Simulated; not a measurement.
# Si, r2SCAN: a self-consistent calculation at fixed positions

Program: an electronic-structure code (development build), plane waves with its own PAW datasets. The system is an isolated atom, molecule or cluster in a periodic box.

## Input

Lengths are in Å, energies in eV and positions fractional. Keys for the starting density, mixing and convergence are left out.

```yaml
crystal:
  lattice:
    - [8.300401, 0.0, 0.0]
    - [0.0, 11.808984, 0.0]
    - [0.0, 0.0, 10.701445]
  atoms:
    - { symbol: Si, position: [0.522531, 0.992193, 0.741712] }
kpoints:
  mp_grid: { grid: [1, 1, 1], shift: [0.0, 0.0, 0.0] }
magnetization:
  spin_polarized: false
scf:
  occupations: { method: fermi_dirac }
  lower_state_search: "off"
hamiltonian:
  pseudopotentials: { kind: paw }
  xc: r2scan
basis:
  ecutwfc: 500
```

## Result

- Free energy: -633.4950 eV per cell, -633.4950 eV per atom (its zero depends on the PAW datasets)
- Energy extrapolated to zero smearing: -633.3041 eV per cell
- Valence electrons: 4
- k-points at the start of the run: 1
- Spin: not polarised

Electrons near each atom are the smooth valence density's integral over a sphere (radii in Å: Si 1.40). The spheres may overlap, only waves up to 11 Å⁻¹ are summed, and the values aren't ionic charges.

| Atom | Electrons |
|---|---|
| Si 1 | 2.53 |

Long-wave Fourier components of the smooth valence density, as its integral over the cell times exp(-iG·r), in electrons:

| h k l | d, Å | Re | Im |
|---|---|---|---|
| 0 1 0 | 11.809 | 3.62 | 0.18 |
| 0 0 1 | 10.701 | -0.18 | 3.55 |
| 1 0 0 | 8.300 | -3.27 | 0.47 |
| 0 1 1 | 7.930 | -0.33 | 3.21 |
| 0 1 -1 | 7.930 | -0.01 | -3.23 |
| 1 1 0 | 6.791 | -2.99 | 0.28 |
| 1 -1 0 | 6.791 | -2.95 | 0.57 |
| 1 0 1 | 6.559 | -0.26 | -2.93 |
| 1 0 -1 | 6.559 | 0.57 | 2.89 |
| 0 2 0 | 5.904 | 2.72 | 0.27 |
| 1 1 1 | 5.734 | -0.11 | -2.68 |
| 1 1 -1 | 5.734 | 0.39 | 2.65 |
| 1 -1 1 | 5.734 | -0.37 | -2.65 |
| 1 -1 -1 | 5.734 | 0.64 | 2.60 |

This state isn't known to be the ground state.
